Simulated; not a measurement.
# SnF2N2H4La2C4, a composed functional: a self-consistent calculation at fixed positions

Program: an electronic-structure code (development build), plane waves with its own PAW datasets. The cell is a stack of two films. It was generated, and needn't be a real material.

## Input

Lengths are in Å, energies in eV and positions fractional. Keys for the starting density, mixing and convergence are left out.

```yaml
crystal:
  lattice:
    - [4.527097, 0.071699, 0.024232]
    - [0.05736, 3.712942, -0.067131]
    - [0.062919, -0.217878, 11.83373]
  atoms:
    - { symbol: Sn, position: [0.994028, 0.548188, 0.225499] }
    - { symbol: F, position: [0.68434, 0.533944, 0.116896] }
    - { symbol: F, position: [0.304171, 0.547587, 0.330086] }
    - { symbol: "N", position: [0.816662, 0.05566, 0.317195] }
    - { symbol: "N", position: [0.162619, 0.062577, 0.128395] }
    - { symbol: H, position: [0.618203, 0.047937, 0.324877] }
    - { symbol: H, position: [0.362175, 0.065269, 0.129771] }
    - { symbol: H, position: [0.861318, 0.061589, 0.408982] }
    - { symbol: H, position: [0.088911, 0.052687, 0.046683] }
    - { symbol: La, position: [0.909046, 0.025708, 0.697917] }
    - { symbol: La, position: [0.410495, 0.545349, 0.966837] }
    - { symbol: C, position: [0.911891, 0.040398, 0.482436] }
    - { symbol: C, position: [0.410415, 0.546513, 0.752373] }
    - { symbol: C, position: [0.425783, 0.534485, 0.646029] }
    - { symbol: C, position: [0.91418, 0.037045, 0.908937] }
kpoints:
  mp_grid: { grid: [4, 5, 2], shift: [0.5, 0.0, 0.0] }
magnetization:
  spin_polarized: false
scf:
  occupations: { method: fermi_dirac }
  lower_state_search: "off"
hamiltonian:
  pseudopotentials: { kind: paw }
  xc: { exchange: r2scan, correlation: pbe }
basis:
  ecutwfc: 500
```

## Result

- Free energy: -22015.6308 eV per cell, -1467.7087 eV per atom (its zero depends on the PAW datasets)
- Energy extrapolated to zero smearing: -22015.5256 eV per cell
- Valence electrons: 80
- k-points at the start of the run: 20
- Spin: not polarised

Electrons near each atom are the smooth valence density's integral over a sphere (radii in Å: Sn 1.40, F 0.96, N 1.02, H 0.66, La 1.40, C 1.06). The spheres may overlap, only waves up to 11 Å⁻¹ are summed, and the values aren't ionic charges.

| Atom | Electrons |
|---|---|
| Sn 1 | 12.63 |
| F 2 | 6.87 |
| F 3 | 6.79 |
| N 4 | 5.31 |
| N 5 | 5.47 |
| H 6 | 1.21 |
| H 7 | 1.23 |
| H 8 | 1.37 |
| H 9 | 0.98 |
| La 10 | 8.15 |
| La 11 | 8.24 |
| C 12 | 3.67 |
| C 13 | 4.29 |
| C 14 | 4.16 |
| C 15 | 3.40 |

Long-wave Fourier components of the smooth valence density, as its integral over the cell times exp(-iG·r), in electrons:

| h k l | d, Å | Re | Im |
|---|---|---|---|
| 0 0 1 | 11.827 | 9.23 | -13.7 |
| 0 0 2 | 5.914 | -15.0 | -6.14 |
| 1 0 0 | 4.525 | 9.76 | 0.71 |
| 1 0 1 | 4.243 | -3.99 | -11.1 |
| 1 0 -1 | 4.210 | -3.38 | 7.12 |
| 0 0 3 | 3.942 | 8.16 | 1.84 |
| 0 1 0 | 3.710 | -10.5 | 2.76 |
| 1 0 2 | 3.614 | -6.62 | -2.51 |
| 0 1 -1 | 3.577 | -8.45 | -8.89 |
| 1 0 -2 | 3.574 | -12.0 | 1.93 |
| 0 1 1 | 3.503 | -4.92 | 11.4 |
| 0 1 -2 | 3.196 | 6.63 | -5.70 |
| 0 1 2 | 3.092 | 7.22 | 0.88 |
| 1 0 3 | 2.990 | -6.20 | 1.85 |

This state isn't known to be the ground state.
